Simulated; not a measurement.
# N4Be4Ca2, r2SCAN: a self-consistent calculation at fixed positions

Program: an electronic-structure code (development build), plane waves with its own PAW datasets. The cell is a slab in vacuum. It was generated, and needn't be a real material.

## Input

Lengths are in Å, energies in eV and positions fractional. Keys for the starting density, mixing and convergence are left out.

```yaml
crystal:
  lattice:
    - [9.049406, 0.0, 0.0]
    - [3.582848, 7.115471, 0.0]
    - [0.0, 0.0, 18.51247248]
  atoms:
    - { symbol: "N", position: [0.884749, 0.108364, 0.52018036] }
    - { symbol: "N", position: [0.350996, 0.704624, 0.49568746] }
    - { symbol: "N", position: [0.798763, 0.65063, 0.45914991] }
    - { symbol: "N", position: [0.349002, 0.0437, 0.4933092] }
    - { symbol: Be, position: [0.912331, 0.594658, 0.54085009] }
    - { symbol: Be, position: [0.342949, 0.25368, 0.49157823] }
    - { symbol: Be, position: [0.404607, 0.843125, 0.53488125] }
    - { symbol: Be, position: [0.340849, 0.498647, 0.48870505] }
    - { symbol: Ca, position: [0.651768, 0.972506, 0.53735586] }
    - { symbol: Ca, position: [0.661509, 0.476965, 0.53848193] }
kpoints:
  mp_grid: { grid: [3, 3, 1], shift: [0.5, 0.0, 0.0] }
magnetization:
  spin_polarized: false
scf:
  occupations: { method: fermi_dirac, width: 0.0547 }
  lower_state_search: "off"
hamiltonian:
  pseudopotentials: { kind: paw }
  xc: r2scan
efield:
  axis: 3
  dipole_correction: true
basis:
  ecutwfc: 500
```

## Result

- Free energy: -5542.3353 eV per cell, -554.2335 eV per atom (its zero depends on the PAW datasets)
- Energy extrapolated to zero smearing: -5542.2312 eV per cell
- Valence electrons: 48
- k-points at the start of the run: 5
- Spin: not polarised

Electrons near each atom are the smooth valence density's integral over a sphere (radii in Å: N 1.02, Be 1.31, Ca 1.40). The spheres may overlap, only waves up to 11 Å⁻¹ are summed, and the values aren't ionic charges.

| Atom | Electrons |
|---|---|
| N 1 | 4.23 |
| N 2 | 4.73 |
| N 3 | 4.43 |
| N 4 | 4.71 |
| Be 5 | 1.63 |
| Be 6 | 2.24 |
| Be 7 | 3.03 |
| Be 8 | 2.09 |
| Ca 9 | 8.33 |
| Ca 10 | 8.34 |

Long-wave Fourier components of the smooth valence density, as its integral over the cell times exp(-iG·r), in electrons:

| h k l | d, Å | Re | Im |
|---|---|---|---|
| 0 0 1 | 18.512 | -46.3 | 4.02 |
| 0 0 2 | 9.256 | 41.6 | -7.33 |
| 1 0 0 | 8.083 | -11.9 | 11.6 |
| 1 0 1 | 7.407 | 8.64 | -12.7 |
| 1 0 -1 | 7.407 | 14.5 | -9.17 |
| 1 1 0 | 7.176 | -1.44 | -6.00 |
| 0 1 0 | 7.115 | 2.39 | 5.14 |
| 1 1 1 | 6.691 | 1.16 | 7.23 |
| 1 1 -1 | 6.691 | 1.26 | 4.41 |
| 0 1 1 | 6.642 | -1.58 | -3.96 |
| 0 1 -1 | 6.642 | -3.40 | -5.82 |
| 0 0 3 | 6.171 | -34.8 | 9.55 |
| 1 0 2 | 6.088 | -5.09 | 12.2 |
| 1 0 -2 | 6.088 | -16.0 | 5.68 |

This state isn't known to be the ground state.
